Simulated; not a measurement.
# Bi3Pt3, a composed functional: a self-consistent calculation at fixed positions

Program: an electronic-structure code (development build), plane waves with its own PAW datasets. The cell is a known structure type with other elements put in, at an estimated volume, with no exact symmetry. It was generated, and needn't be a real material.

## Input

Lengths are in Å, energies in eV and positions fractional. Keys for the starting density, mixing and convergence are left out.

```yaml
crystal:
  lattice:
    - [2.86155139, 4.79861616, -0.01078938]
    - [-2.84138021, 4.78697061, -0.00902991]
    - [-0.00145569, -0.00947103, 4.62321713]
  atoms:
    - { symbol: Bi, position: [0.527219, 0.479627, 0.982665] }
    - { symbol: Bi, position: [0.485596, 0.989276, 0.044952] }
    - { symbol: Bi, position: [0.969518, 0.538629, 0.027349] }
    - { symbol: Pt, position: [0.996221, 0.981153, 0.925003] }
    - { symbol: Pt, position: [0.313477, 0.359796, 0.495036] }
    - { symbol: Pt, position: [0.698243, 0.650215, 0.488553] }
kpoints:
  mp_grid: { grid: [4, 4, 4], shift: [0.0, 0.5, 0.0] }
magnetization:
  spin_polarized: false
scf:
  occupations: { method: fermi_dirac }
  lower_state_search: "off"
hamiltonian:
  pseudopotentials: { kind: paw }
  xc: { exchange: { slater: 0.84, rpw86: 0.16 }, correlation: vwn5 }
basis:
  ecutwfc: 420
```

## Result

- Free energy: -73443.4515 eV per cell, -12240.5752 eV per atom (its zero depends on the PAW datasets)
- Energy extrapolated to zero smearing: -73443.3990 eV per cell
- Valence electrons: 99
- k-points at the start of the run: 32
- Spin: not polarised

Electrons near each atom are the smooth valence density's integral over a sphere (radii in Å: Bi 1.40, Pt 1.40). The spheres may overlap, only waves up to 11 Å⁻¹ are summed, and the values aren't ionic charges.

| Atom | Electrons |
|---|---|
| Bi 1 | 13.25 |
| Bi 2 | 13.24 |
| Bi 3 | 13.39 |
| Pt 4 | 17.07 |
| Pt 5 | 17.03 |
| Pt 6 | 17.19 |

Long-wave Fourier components of the smooth valence density, as its integral over the cell times exp(-iG·r), in electrons:

| h k l | d, Å | Re | Im |
|---|---|---|---|
| 1 0 0 | 4.910 | -7.03 | 3.82 |
| 0 1 0 | 4.892 | -14.3 | 4.36 |
| 1 1 0 | 4.793 | -11.8 | 1.46 |
| 0 0 1 | 4.623 | 16.4 | 1.21 |
| 1 0 -1 | 3.370 | 10.4 | -3.50 |
| 0 1 -1 | 3.363 | 16.2 | -1.83 |
| 1 0 1 | 3.361 | 10.9 | 8.19 |
| 0 1 1 | 3.357 | 17.0 | 6.58 |
| 1 1 -1 | 3.334 | 16.1 | -11.4 |
| 1 1 1 | 3.321 | 13.2 | 10.2 |
| 1 -1 0 | 2.851 | 23.1 | -6.59 |
| 2 1 0 | 2.792 | 22.6 | 1.90 |
| 1 2 0 | 2.783 | 22.5 | -3.65 |
| 2 0 0 | 2.455 | 13.2 | 2.73 |

This state isn't known to be the ground state.
